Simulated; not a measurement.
# SrMgO6Cl2, HSE06: a self-consistent calculation at fixed positions

Program: an electronic-structure code (development build), plane waves with its own PAW datasets. The cell is a known structure type with other elements put in, at an estimated volume. It was generated, and needn't be a real material.

## Input

Lengths are in Å, energies in eV and positions fractional. Keys for the starting density, mixing and convergence are left out.

```yaml
crystal:
  lattice:
    - [2.758309, 4.777524, 0.0]
    - [-2.758309, 4.777524, 0.0]
    - [0.0, -3.185016, 6.159183]
  atoms:
    - { symbol: Sr, position: [0.5, 0.5, 0.5] }
    - { symbol: Mg, position: [0.0, 0.0, 0.0] }
    - { symbol: O, position: [0.11148, 0.1115, 0.77322] }
    - { symbol: O, position: [0.55024, 0.11148, 0.77322] }
    - { symbol: O, position: [0.1115, 0.55024, 0.77322] }
    - { symbol: O, position: [0.44976, 0.8885, 0.22678] }
    - { symbol: O, position: [0.8885, 0.88852, 0.22678] }
    - { symbol: O, position: [0.88852, 0.44976, 0.22678] }
    - { symbol: Cl, position: [0.26077, 0.26077, 0.78231] }
    - { symbol: Cl, position: [0.73923, 0.73923, 0.21769] }
kpoints:
  mp_grid: { grid: [2, 2, 2], shift: [0, 0, 0] }
magnetization:
  spin_polarized: false
scf:
  occupations: { method: cold, width: 0.0104 }
hamiltonian:
  pseudopotentials: { kind: paw }
  xc: hse06
basis:
  ecutwfc: 420
```

## Result

The hybrid ran on the mesh above. Its free energy and density were then corrected to a 4×4×3 mesh, by adding the change that a PBE run showed between the two meshes.

- Free energy: -11014.9755 eV per cell, -1101.4975 eV per atom (its zero depends on the PAW datasets)
- Valence electrons: 70
- k-points at the start of the run: 4
- Spin: not polarised

Electrons near each atom are the smooth valence density's integral over a sphere (radii in Å: Sr 1.40, Mg 1.40, O 0.95, Cl 1.28). The spheres may overlap, only waves up to 11 Å⁻¹ are summed, and the values aren't ionic charges.

| Atom | Electrons |
|---|---|
| Sr 1 | 7.82 |
| Mg 2 | 8.86 |
| O 3 | 6.10 |
| O 4 | 6.10 |
| O 5 | 6.10 |
| O 6 | 6.10 |
| O 7 | 6.10 |
| O 8 | 6.10 |
| Cl 9 | 10.52 |
| Cl 10 | 10.52 |

Long-wave Fourier components of the smooth valence density, as its integral over the cell times exp(-iG·r), in electrons:

| h k l | d, Å | Re | Im |
|---|---|---|---|
| 0 0 1 | 6.159 | 8.43 | 0.00 |
| 0 1 0 | 4.625 | 7.17 | 0.00 |
| 1 0 0 | 4.625 | 7.17 | 0.00 |
| 1 1 -1 | 4.625 | 7.17 | 0.00 |
| 0 1 -1 | 4.244 | -4.32 | 0.00 |
| 1 0 -1 | 4.244 | -4.32 | 0.00 |
| 1 1 0 | 4.244 | -4.33 | 0.00 |
| 1 1 -2 | 3.321 | 29.2 | 0.00 |
| 0 1 1 | 3.321 | 29.2 | 0.00 |
| 1 0 1 | 3.321 | 29.2 | 0.00 |
| 0 0 2 | 3.080 | -19.7 | 0.00 |
| 0 1 -2 | 2.923 | -6.99 | 0.00 |
| 1 0 -2 | 2.923 | -6.99 | 0.00 |
| 1 1 1 | 2.923 | -6.99 | 0.00 |

This state isn't known to be the ground state.
